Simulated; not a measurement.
# Sc2Bi2Au2, a composed functional: a self-consistent calculation at fixed positions

Program: an electronic-structure code (development build), plane waves with its own PAW datasets. The cell is a known structure type with other elements put in, then strained and with its atoms displaced. It was generated, and needn't be a real material.

## Input

Lengths are in Å, energies in eV and positions fractional. Keys for the starting density, mixing and convergence are left out.

```yaml
crystal:
  lattice:
    - [4.582424, -0.049109, -0.012993]
    - [-2.333741, 4.010916, -0.029366]
    - [-0.020986, -0.066885, 7.393361]
  atoms:
    - { symbol: Sc, position: [0.024251, 0.998739, 0.52419] }
    - { symbol: Bi, position: [0.634925, 0.308553, 0.185954] }
    - { symbol: Bi, position: [0.670521, 0.324719, 0.788298] }
    - { symbol: Sc, position: [0.996957, 0.041739, 0.984793] }
    - { symbol: Au, position: [0.373175, 0.655966, 0.310069] }
    - { symbol: Au, position: [0.391573, 0.706201, 0.710994] }
kpoints:
  mp_grid: { grid: [3, 3, 1], shift: [0, 0, 0] }
magnetization:
  spin_polarized: false
scf:
  occupations: { method: fermi_dirac }
hamiltonian:
  pseudopotentials: { kind: paw }
  xc: { exchange: pbe, correlation: pbe, exx: { coeff: 0.214 } }
basis:
  ecutwfc: 420
```

## Result

The hybrid ran on the mesh above. Its free energy and density were then corrected to a 5×5×3 mesh, by adding the change that a PBE run showed between the two meshes.

- Free energy: -55366.2250 eV per cell, -9227.7042 eV per atom (its zero depends on the PAW datasets)
- Valence electrons: 90
- k-points at the start of the run: 5
- Spin: not polarised

Electrons near each atom are the smooth valence density's integral over a sphere (radii in Å: Sc 1.40, Bi 1.40, Au 1.40). The spheres may overlap, only waves up to 11 Å⁻¹ are summed, and the values aren't ionic charges.

| Atom | Electrons |
|---|---|
| Sc 1 | 9.32 |
| Bi 2 | 13.07 |
| Bi 3 | 13.16 |
| Sc 4 | 9.49 |
| Au 5 | 17.96 |
| Au 6 | 18.09 |

Long-wave Fourier components of the smooth valence density, as its integral over the cell times exp(-iG·r), in electrons:

| h k l | d, Å | Re | Im |
|---|---|---|---|
| 0 0 1 | 7.392 | -2.26 | 3.79 |
| 1 -1 0 | 4.009 | -4.11 | 10.8 |
| 0 1 0 | 3.985 | -5.03 | 5.22 |
| 1 0 0 | 3.936 | -17.4 | -3.77 |
| 0 0 2 | 3.696 | -23.1 | -0.34 |
| 0 1 -1 | 3.535 | 3.08 | -18.7 |
| 1 -1 1 | 3.530 | -0.65 | -11.7 |
| 1 -1 -1 | 3.519 | -0.85 | -7.72 |
| 1 0 -1 | 3.494 | 4.71 | 9.55 |
| 0 1 1 | 3.482 | -0.72 | -10.2 |
| 1 0 1 | 3.454 | 0.61 | 12.8 |
| 0 1 -2 | 2.735 | 25.1 | -3.79 |
| 1 -1 2 | 2.723 | 16.8 | -5.70 |
| 1 0 -2 | 2.713 | 27.0 | 1.56 |

This state isn't known to be the ground state.
